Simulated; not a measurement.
# Pr2H4, r2SCAN: a self-consistent calculation at fixed positions

Program: an electronic-structure code (development build), plane waves with its own PAW datasets. The cell is strained, with displaced atoms. It was generated, and needn't be a real material.

## Input

Lengths are in Å, energies in eV and positions fractional. Keys for the starting density, mixing and convergence are left out.

```yaml
crystal:
  lattice:
    - [-2.814124, 5.617567, 2.77324]
    - [2.819759, -0.001571, 2.782018]
    - [2.82855, 2.821178, -0.010362]
  atoms:
    - { symbol: Pr, position: [0.997688, 0.993847, 0.990558] }
    - { symbol: Pr, position: [0.500629, 0.501561, 0.002116] }
    - { symbol: H, position: [0.129529, 0.36448, 0.250506] }
    - { symbol: H, position: [0.625929, 0.860268, 0.248481] }
    - { symbol: H, position: [0.375709, 0.138436, 0.726885] }
    - { symbol: H, position: [0.885549, 0.625649, 0.739766] }
kpoints:
  mp_grid: { grid: [3, 5, 6], shift: [0.0, 0.5, 0.5] }
magnetization:
  spin_polarized: false
scf:
  occupations: { method: fermi_dirac }
  lower_state_search: standard
hamiltonian:
  pseudopotentials: { kind: paw }
  xc: r2scan
basis:
  ecutwfc: 500
```

## Result

- Free energy: -13962.3652 eV per cell, -2327.0609 eV per atom (its zero depends on the PAW datasets)
- Energy extrapolated to zero smearing: -13962.0077 eV per cell
- Valence electrons: 30
- k-points at the start of the run: 45
- Spin: not polarised

Electrons near each atom are the smooth valence density's integral over a sphere (radii in Å: Pr 1.40, H 0.66). The spheres may overlap, only waves up to 11 Å⁻¹ are summed, and the values aren't ionic charges.

| Atom | Electrons |
|---|---|
| Pr 1 | 10.31 |
| Pr 2 | 10.31 |
| H 3 | 0.67 |
| H 4 | 0.67 |
| H 5 | 0.67 |
| H 6 | 0.67 |

Long-wave Fourier components of the smooth valence density, as the integral over the cell of the density times exp(-iG·r), in electrons:

| h k l | d, Å | Re | Im |
|---|---|---|---|
| 1 0 0 | 6.468 | 0.03 | 0.14 |
| 1 0 1 | 3.402 | 0.04 | 0.71 |
| 0 1 1 | 3.400 | -0.01 | 0.83 |
| 0 1 0 | 3.368 | -0.08 | 0.27 |
| 0 0 1 | 3.254 | 12.1 | 0.27 |
| 1 -1 0 | 3.241 | 12.4 | -0.12 |
| 1 1 1 | 3.238 | 12.1 | 0.52 |
| 2 0 0 | 3.234 | 12.3 | 0.12 |
| 1 -1 -1 | 2.823 | 7.32 | -0.03 |
| 2 0 1 | 2.815 | 7.28 | 0.34 |
| 1 1 0 | 2.785 | 7.16 | 0.23 |
| 2 -1 0 | 2.582 | -0.10 | -0.16 |
| 1 0 -1 | 2.580 | 0.01 | -0.23 |
| 2 1 1 | 2.565 | -0.05 | 0.57 |

This state isn't known to be the ground state. Spin polarisation was switched off, and a magnetic state may lie much lower.
